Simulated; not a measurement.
# NbF8P2Cs, PBEsol: a self-consistent calculation at fixed positions

Program: an electronic-structure code (development build), plane waves with its own PAW datasets. The cell is a known structure type with other elements put in, at an estimated volume. It was generated, and needn't be a real material.

## Input

Lengths are in Å, energies in eV and positions fractional. Keys for the starting density, mixing and convergence are left out.

```yaml
crystal:
  lattice:
    - [4.50368, 2.712373, 0.0]
    - [4.50368, -2.712373, 0.0]
    - [0.513432, 0.0, -9.154783]
  atoms:
    - { symbol: Nb, position: [0.0, 0.0, 0.5] }
    - { symbol: F, position: [0.7888, 0.7888, 0.5811] }
    - { symbol: F, position: [0.2112, 0.2112, 0.4189] }
    - { symbol: F, position: [0.6787, 0.6787, 0.851] }
    - { symbol: F, position: [0.3213, 0.3213, 0.149] }
    - { symbol: F, position: [0.3119, 0.7859, 0.6478] }
    - { symbol: F, position: [0.2141, 0.6881, 0.3522] }
    - { symbol: F, position: [0.6881, 0.2141, 0.3522] }
    - { symbol: F, position: [0.7859, 0.3119, 0.6478] }
    - { symbol: P, position: [0.6436, 0.6436, 0.6925] }
    - { symbol: P, position: [0.3564, 0.3564, 0.3075] }
    - { symbol: Cs, position: [0.0, 0.0, 0.0] }
kpoints:
  mp_grid: { grid: [4, 4, 2], shift: [0.0, 0.0, 0.0] }
magnetization:
  spin_polarized: false
scf:
  occupations: { method: cold, width: 0.0209 }
  lower_state_search: "off"
hamiltonian:
  pseudopotentials: { kind: paw }
  xc: pbesol
basis:
  ecutwfc: 420
```

## Result

- Free energy: -17952.0644 eV per cell, -1496.0054 eV per atom (its zero depends on the PAW datasets)
- Energy extrapolated to zero smearing: -17952.0646 eV per cell
- Valence electrons: 88
- k-points at the start of the run: 14
- Spin: not polarised

Electrons near each atom are the smooth valence density's integral over a sphere (radii in Å: Nb 1.40, F 0.96, P 1.39, Cs 1.40). The spheres may overlap, only waves up to 11 Å⁻¹ are summed, and the values aren't ionic charges.

| Atom | Electrons |
|---|---|
| Nb 1 | 12.19 |
| F 2 | 6.88 |
| F 3 | 6.88 |
| F 4 | 6.87 |
| F 5 | 6.87 |
| F 6 | 6.87 |
| F 7 | 6.87 |
| F 8 | 6.87 |
| F 9 | 6.87 |
| P 10 | 9.42 |
| P 11 | 9.42 |
| Cs 12 | 6.68 |

Long-wave Fourier components of the smooth valence density, as its integral over the cell times exp(-iG·r), in electrons:

| h k l | d, Å | Re | Im |
|---|---|---|---|
| 0 0 1 | 9.155 | -27.3 | 0.00 |
| 0 1 0 | 4.645 | 6.98 | 0.00 |
| 1 0 0 | 4.645 | 6.98 | 0.00 |
| 0 0 2 | 4.577 | 6.13 | 0.00 |
| 1 1 0 | 4.497 | 14.9 | 0.00 |
| 0 1 1 | 4.192 | -26.7 | 0.00 |
| 1 0 1 | 4.192 | -26.7 | 0.00 |
| 1 1 1 | 4.129 | 10.0 | 0.00 |
| 0 1 -1 | 4.095 | 11.1 | 0.00 |
| 1 0 -1 | 4.095 | 11.1 | 0.00 |
| 1 1 -1 | 3.950 | -31.1 | 0.00 |
| 0 1 2 | 3.309 | 18.6 | 0.00 |
| 1 0 2 | 3.309 | 18.6 | 0.00 |
| 1 1 2 | 3.301 | 1.55 | 0.00 |

This state isn't known to be the ground state.
